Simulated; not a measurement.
# Pr3Tm3Pb3, r2SCAN: a self-consistent calculation at fixed positions

Program: an electronic-structure code (development build), plane waves with its own PAW datasets. The cell is a known structure type with other elements put in, at an estimated volume. It was generated, and needn't be a real material.

## Input

Lengths are in Å, energies in eV and positions fractional. Keys for the starting density, mixing and convergence are left out.

```yaml
crystal:
  lattice:
    - [2.70657, 4.687914, 0.0]
    - [-2.70657, 4.687914, 0.0]
    - [0.0, 0.0, 12.020517]
  atoms:
    - { symbol: Pr, position: [0.0, 0.0, 0.3334] }
    - { symbol: Pr, position: [0.0, 0.0, 0.6666] }
    - { symbol: Pr, position: [0.0, 0.0, 0.0] }
    - { symbol: Tm, position: [0.3333, 0.3334, 0.196] }
    - { symbol: Tm, position: [0.3334, 0.3333, 0.804] }
    - { symbol: Tm, position: [0.6667, 0.6666, 0.5] }
    - { symbol: Pb, position: [0.6667, 0.6666, 0.1544] }
    - { symbol: Pb, position: [0.6666, 0.6667, 0.8456] }
    - { symbol: Pb, position: [0.3333, 0.3334, 0.5] }
kpoints:
  mp_grid: { grid: [4, 4, 2], shift: [0.0, 0.0, 0.0] }
magnetization:
  spin_polarized: false
scf:
  occupations: { method: gaussian, width: 0.1601 }
  lower_state_search: standard
hamiltonian:
  pseudopotentials: { kind: paw }
  xc: r2scan
basis:
  ecutwfc: 500
```

## Result

- Free energy: -95373.7069 eV per cell, -10597.0785 eV per atom (its zero depends on the PAW datasets)
- Energy extrapolated to zero smearing: -95373.1890 eV per cell
- Valence electrons: 150
- k-points at the start of the run: 20
- Spin: not polarised

Electrons near each atom are the smooth valence density's integral over a sphere (radii in Å: Pr 1.40, Tm 1.40, Pb 1.40). The spheres may overlap, only waves up to 11 Å⁻¹ are summed, and the values aren't ionic charges.

| Atom | Electrons |
|---|---|
| Pr 1 | 10.37 |
| Pr 2 | 10.37 |
| Pr 3 | 10.27 |
| Tm 4 | 20.86 |
| Tm 5 | 20.86 |
| Tm 6 | 20.85 |
| Pb 7 | 12.14 |
| Pb 8 | 12.14 |
| Pb 9 | 12.21 |

Long-wave Fourier components of the smooth valence density, as its integral over the cell times exp(-iG·r), in electrons:

| h k l | d, Å | Re | Im |
|---|---|---|---|
| 0 0 1 | 12.021 | -5.71 | 0.00 |
| 0 0 2 | 6.010 | -8.07 | -0.01 |
| 1 0 0 | 4.688 | -18.3 | -7.32 |
| 0 1 0 | 4.688 | -18.3 | -7.32 |
| 1 1 0 | 4.688 | -18.3 | 7.32 |
| 0 1 1 | 4.367 | 2.46 | -8.04 |
| 0 1 -1 | 4.367 | 2.45 | -8.06 |
| 1 0 1 | 4.367 | 2.44 | -8.07 |
| 1 0 -1 | 4.367 | 2.44 | -8.03 |
| 1 1 1 | 4.367 | 2.45 | 8.05 |
| 1 1 -1 | 4.367 | 2.45 | 8.06 |
| 0 0 3 | 4.007 | -54.5 | 0.00 |
| 1 0 2 | 3.696 | 3.65 | 25.0 |
| 1 0 -2 | 3.696 | 3.64 | 25.1 |

This state isn't known to be the ground state.
